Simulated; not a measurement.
# P2O2Sc2, PBE: a self-consistent calculation at fixed positions

Program: an electronic-structure code (development build), plane waves with its own PAW datasets. The cell is a known structure type with other elements put in, at an estimated volume. It was generated, and needn't be a real material.

## Input

Lengths are in Å, energies in eV and positions fractional. Keys for the starting density, mixing and convergence are left out.

```yaml
crystal:
  lattice:
    - [3.292366, 0.0, 0.0]
    - [0.0, 3.666808, 0.0]
    - [0.0, 0.0, 8.067479]
  atoms:
    - { symbol: P, position: [0.25, 0.25, 0.16758] }
    - { symbol: P, position: [0.75, 0.75, 0.83242] }
    - { symbol: O, position: [0.75, 0.75, 0.4679] }
    - { symbol: O, position: [0.25, 0.25, 0.5321] }
    - { symbol: Sc, position: [0.75, 0.25, 0.39341] }
    - { symbol: Sc, position: [0.25, 0.75, 0.60659] }
kpoints:
  mp_grid: { grid: [6, 5, 3], shift: [0.0, 0.0, 0.5] }
magnetization:
  spin_polarized: false
scf:
  occupations: { method: fermi_dirac }
  lower_state_search: "off"
hamiltonian:
  pseudopotentials: { kind: paw }
  xc: pbe
basis:
  ecutwfc: 420
```

## Result

- Free energy: -6920.0952 eV per cell, -1153.3492 eV per atom (its zero depends on the PAW datasets)
- Energy extrapolated to zero smearing: -6920.0255 eV per cell
- Valence electrons: 44
- k-points at the start of the run: 24
- Spin: not polarised

Electrons near each atom are the smooth valence density's integral over a sphere (radii in Å: P 1.39, O 0.95, Sc 1.40). The spheres may overlap, only waves up to 11 Å⁻¹ are summed, and the values aren't ionic charges.

| Atom | Electrons |
|---|---|
| P 1 | 4.15 |
| P 2 | 4.15 |
| O 3 | 5.91 |
| O 4 | 5.91 |
| Sc 5 | 10.81 |
| Sc 6 | 10.81 |

Long-wave Fourier components of the smooth valence density, as its integral over the cell times exp(-iG·r), in electrons:

| h k l | d, Å | Re | Im |
|---|---|---|---|
| 0 0 1 | 8.068 | -22.6 | 0.00 |
| 0 0 2 | 4.034 | 10.2 | 0.00 |
| 0 1 1 | 3.338 | -10.5 | 0.00 |
| 0 1 -1 | 3.338 | 10.5 | 0.00 |
| 1 0 1 | 3.048 | 6.76 | 0.00 |
| 1 0 -1 | 3.048 | -6.76 | 0.00 |
| 0 1 2 | 2.713 | 5.89 | 0.00 |
| 0 1 -2 | 2.713 | -5.89 | 0.00 |
| 0 0 3 | 2.689 | -4.55 | 0.00 |
| 1 0 2 | 2.551 | -15.6 | 0.00 |
| 1 0 -2 | 2.551 | 15.6 | 0.00 |
| 1 1 0 | 2.450 | 0.84 | 0.00 |
| 1 -1 0 | 2.450 | -0.84 | 0.00 |
| 1 1 1 | 2.344 | -1.29 | 0.00 |

This state isn't known to be the ground state.
